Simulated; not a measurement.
# Te, r2SCAN: a self-consistent calculation at fixed positions

Program: an electronic-structure code (development build), plane waves with its own PAW datasets. The system is an isolated atom, molecule or cluster in a periodic box.

## Input

Lengths are in Å, energies in eV and positions fractional. Keys for the starting density, mixing and convergence are left out.

```yaml
crystal:
  lattice:
    - [11.14506, 0.0, 0.0]
    - [0.0, 11.070536, 0.0]
    - [0.0, 0.0, 9.910208]
  atoms:
    - { symbol: Te, position: [0.677754, 0.740887, 0.384077] }
kpoints:
  mp_grid: { grid: [1, 1, 1], shift: [0.0, 0.0, 0.0] }
magnetization:
  spin_polarized: false
scf:
  occupations: { method: fermi_dirac, width: 0.0253 }
  lower_state_search: "off"
hamiltonian:
  pseudopotentials: { kind: paw }
  xc: r2scan
basis:
  ecutwfc: 500
```

## Result

- Free energy: -6991.4811 eV per cell, -6991.4811 eV per atom (its zero depends on the PAW datasets)
- Energy extrapolated to zero smearing: -6991.4328 eV per cell
- Valence electrons: 16
- k-points at the start of the run: 1
- Spin: not polarised

Electrons near each atom are the smooth valence density's integral over a sphere (radii in Å: Te 1.40). The spheres may overlap, only waves up to 11 Å⁻¹ are summed, and the values aren't ionic charges.

| Atom | Electrons |
|---|---|
| Te 1 | 13.81 |

Long-wave Fourier components of the smooth valence density, as its integral over the cell times exp(-iG·r), in electrons:

| h k l | d, Å | Re | Im |
|---|---|---|---|
| 1 0 0 | 11.145 | -6.68 | 13.7 |
| 0 1 0 | 11.070 | -0.87 | 15.2 |
| 0 0 1 | 9.910 | -11.2 | -10.0 |
| 1 1 0 | 7.854 | -12.7 | -7.11 |
| 1 -1 0 | 7.854 | 13.4 | 5.61 |
| 1 0 1 | 7.406 | 13.3 | -5.44 |
| 1 0 -1 | 7.406 | -3.89 | -13.8 |
| 0 1 1 | 7.384 | 10.1 | -10.1 |
| 0 1 -1 | 7.384 | -8.93 | -11.2 |
| 1 1 1 | 6.155 | 4.47 | 13.0 |
| 1 1 -1 | 6.155 | 13.4 | -2.96 |
| 1 -1 1 | 6.155 | -5.92 | -12.4 |
| 1 -1 -1 | 6.155 | -13.0 | 4.47 |
| 2 0 0 | 5.572 | -8.19 | -10.5 |

This state isn't known to be the ground state.
